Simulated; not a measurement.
# Ba2Al2Ge2H2, r2SCAN: a self-consistent calculation at fixed positions

Program: an electronic-structure code (development build), plane waves with its own PAW datasets. The cell is strained, with displaced atoms. It was generated, and needn't be a real material.

## Input

Lengths are in Å, energies in eV and positions fractional. Keys for the starting density, mixing and convergence are left out.

```yaml
crystal:
  lattice:
    - [2.111984, 3.658819, -4.989781]
    - [-2.235165, 3.900838, 0.123284]
    - [2.020032, 3.947531, 5.159754]
  atoms:
    - { symbol: Ba, position: [0.006864, 0.991273, 0.996866] }
    - { symbol: Ba, position: [0.512523, 0.971218, 0.519015] }
    - { symbol: Al, position: [0.064726, 0.6748, 0.601715] }
    - { symbol: Al, position: [0.57512, 0.667994, 0.109378] }
    - { symbol: Ge, position: [0.430899, 0.371532, 0.881852] }
    - { symbol: Ge, position: [0.944922, 0.315897, 0.398047] }
    - { symbol: H, position: [0.391716, 0.658735, 0.271926] }
    - { symbol: H, position: [0.894173, 0.652497, 0.772214] }
kpoints:
  mp_grid: { grid: [3, 5, 3], shift: [0.0, 0.5, 0.5] }
magnetization:
  spin_polarized: false
scf:
  occupations: { method: fermi_dirac }
  lower_state_search: "off"
hamiltonian:
  pseudopotentials: { kind: paw }
  xc: r2scan
basis:
  ecutwfc: 500
```

## Result

- Free energy: -21652.0983 eV per cell, -2706.5123 eV per atom (its zero depends on the PAW datasets)
- Energy extrapolated to zero smearing: -21652.0979 eV per cell
- Valence electrons: 56
- k-points at the start of the run: 23
- Spin: not polarised

Electrons near each atom are the smooth valence density's integral over a sphere (radii in Å: Ba 1.40, Al 1.40, Ge 1.40, H 0.66). The spheres may overlap, only waves up to 11 Å⁻¹ are summed, and the values aren't ionic charges.

| Atom | Electrons |
|---|---|
| Ba 1 | 7.40 |
| Ba 2 | 7.42 |
| Al 3 | 2.22 |
| Al 4 | 2.12 |
| Ge 5 | 13.09 |
| Ge 6 | 13.10 |
| H 7 | 0.69 |
| H 8 | 0.71 |

Long-wave Fourier components of the smooth valence density, as its integral over the cell times exp(-iG·r), in electrons:

| h k l | d, Å | Re | Im |
|---|---|---|---|
| 0 0 1 | 5.995 | -0.83 | 1.94 |
| 1 0 0 | 5.924 | 0.48 | -0.68 |
| 1 0 -1 | 5.069 | -12.1 | 5.06 |
| 0 1 1 | 4.194 | -2.82 | -0.25 |
| 1 1 0 | 4.022 | 2.89 | -1.08 |
| 1 1 1 | 3.845 | -2.54 | 16.3 |
| 0 1 0 | 3.824 | -4.37 | -13.8 |
| 1 0 1 | 3.683 | -2.63 | -17.1 |
| 0 1 2 | 3.147 | 23.2 | -14.6 |
| 1 -1 -1 | 3.115 | 11.5 | -19.0 |
| 1 0 -2 | 3.086 | 0.99 | -0.23 |
| 2 0 -1 | 3.057 | -0.11 | 0.40 |
| 0 0 2 | 2.997 | 9.02 | 17.8 |
| 1 1 -1 | 2.993 | 22.5 | 13.5 |

This state isn't known to be the ground state.
